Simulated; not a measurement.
# Se4CrY2, r2SCAN: a self-consistent calculation at fixed positions

Program: an electronic-structure code (development build), plane waves with its own PAW datasets. The cell is a known structure type with other elements put in, then strained and with its atoms displaced. It was generated, and needn't be a real material.

## Input

Lengths are in Å, energies in eV and positions fractional. Keys for the starting density, mixing and convergence are left out.

```yaml
crystal:
  lattice:
    - [-0.004426, 3.663697, -0.004448]
    - [4.180371, -1.843922, 5.79048]
    - [3.206856, 0.003154, -5.79553]
  atoms:
    - { symbol: Se, position: [0.615989, 0.280069, 0.977495] }
    - { symbol: Se, position: [0.365751, 0.724015, 0.017407] }
    - { symbol: Cr, position: [0.997086, 0.987717, 0.004656] }
    - { symbol: Se, position: [0.90011, 0.795022, 0.549393] }
    - { symbol: Se, position: [0.112893, 0.206462, 0.445612] }
    - { symbol: "Y", position: [0.219842, 0.503544, 0.302542] }
    - { symbol: "Y", position: [0.721956, 0.478773, 0.694099] }
kpoints:
  mp_grid: { grid: [5, 3, 3], shift: [0.0, 0.0, 0.0] }
magnetization:
  spin_polarized: false
scf:
  occupations: { method: gaussian, width: 0.0887 }
  lower_state_search: "off"
hamiltonian:
  pseudopotentials: { kind: paw }
  xc: r2scan
basis:
  ecutwfc: 500
```

## Result

- Free energy: -33021.9410 eV per cell, -4717.4201 eV per atom (its zero depends on the PAW datasets)
- Energy extrapolated to zero smearing: -33021.9192 eV per cell
- Valence electrons: 100
- k-points at the start of the run: 23
- Spin: not polarised

Electrons near each atom are the smooth valence density's integral over a sphere (radii in Å: Se 1.40, Cr 1.40, Y 1.40). The spheres may overlap, only waves up to 11 Å⁻¹ are summed, and the values aren't ionic charges.

| Atom | Electrons |
|---|---|
| Se 1 | 15.21 |
| Se 2 | 15.21 |
| Cr 3 | 12.89 |
| Se 4 | 15.21 |
| Se 5 | 15.30 |
| Y 6 | 9.07 |
| Y 7 | 9.07 |

Long-wave Fourier components of the smooth valence density, as its integral over the cell times exp(-iG·r), in electrons:

| h k l | d, Å | Re | Im |
|---|---|---|---|
| 0 1 0 | 6.458 | -2.41 | 0.02 |
| 0 0 1 | 5.992 | 7.76 | -0.39 |
| 0 1 -1 | 5.792 | 9.58 | 1.69 |
| 0 1 1 | 3.680 | 0.39 | 0.68 |
| 0 2 -1 | 3.542 | 9.85 | 1.99 |
| 1 -1 0 | 3.528 | 14.9 | -2.43 |
| 1 0 0 | 3.522 | 12.2 | -1.55 |
| 0 1 -2 | 3.309 | 1.30 | 2.41 |
| 0 2 0 | 3.229 | -20.3 | 3.53 |
| 1 -1 1 | 3.207 | -3.29 | -0.01 |
| 1 0 -1 | 3.204 | -6.13 | 2.44 |
| 0 0 2 | 2.996 | 39.6 | 0.51 |
| 1 -1 -1 | 2.897 | -34.6 | -1.06 |
| 0 2 -2 | 2.896 | -38.7 | 3.08 |

This state isn't known to be the ground state.
